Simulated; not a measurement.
# GeGaHSi, PBE: a self-consistent calculation at fixed positions

Program: an electronic-structure code (development build), plane waves with its own PAW datasets. The cell is a known structure type with other elements put in, then strained and with its atoms displaced. It was generated, and needn't be a real material.

## Input

Lengths are in Å, energies in eV and positions fractional. Keys for the starting density, mixing and convergence are left out.

```yaml
crystal:
  lattice:
    - [1.920475, 3.283233, 0.012235]
    - [-1.89396, 3.267924, 0.01451]
    - [-0.002718, 0.018444, 4.595065]
  atoms:
    - { symbol: Ge, position: [0.995515, 0.004553, 0.984158] }
    - { symbol: Ga, position: [0.668646, 0.668354, 0.545446] }
    - { symbol: H, position: [0.679417, 0.6563, 0.914986] }
    - { symbol: Si, position: [0.336001, 0.340733, 0.43606] }
kpoints:
  mp_grid: { grid: [5, 6, 4], shift: [0.0, 0.0, 0.5] }
magnetization:
  spin_polarized: false
scf:
  occupations: { method: fermi_dirac, width: 0.087 }
  lower_state_search: "off"
hamiltonian:
  pseudopotentials: { kind: paw }
  xc: pbe
basis:
  ecutwfc: 420
```

## Result

- Free energy: -8727.3061 eV per cell, -2181.8265 eV per atom (its zero depends on the PAW datasets)
- Energy extrapolated to zero smearing: -8727.2896 eV per cell
- Valence electrons: 32
- k-points at the start of the run: 60
- Spin: not polarised

Electrons near each atom are the smooth valence density's integral over a sphere (radii in Å: Ge 1.40, Ga 1.40, H 0.66, Si 1.40). The spheres may overlap, only waves up to 11 Å⁻¹ are summed, and the values aren't ionic charges.

| Atom | Electrons |
|---|---|
| Ge 1 | 12.54 |
| Ga 2 | 12.68 |
| H 3 | 0.65 |
| Si 4 | 3.61 |

Long-wave Fourier components of the smooth valence density, as its integral over the cell times exp(-iG·r), in electrons:

| h k l | d, Å | Re | Im |
|---|---|---|---|
| 0 0 1 | 4.595 | -0.40 | 3.72 |
| 1 0 0 | 3.308 | 4.38 | 8.07 |
| 0 1 0 | 3.285 | 4.23 | 7.45 |
| 1 1 0 | 3.275 | 4.12 | -7.52 |
| 1 0 1 | 2.688 | 10.4 | -6.08 |
| 1 0 -1 | 2.681 | 15.7 | -5.56 |
| 0 1 1 | 2.679 | 10.4 | -6.67 |
| 1 1 1 | 2.677 | 15.8 | 5.53 |
| 0 1 -1 | 2.666 | 15.5 | -6.05 |
| 1 1 -1 | 2.657 | 10.6 | 6.29 |
| 0 0 2 | 2.297 | 15.0 | -1.85 |
| 1 -1 0 | 1.907 | 13.9 | 0.31 |
| 2 1 0 | 1.902 | 13.9 | -0.08 |
| 1 0 2 | 1.890 | 6.70 | 8.18 |

This state isn't known to be the ground state.
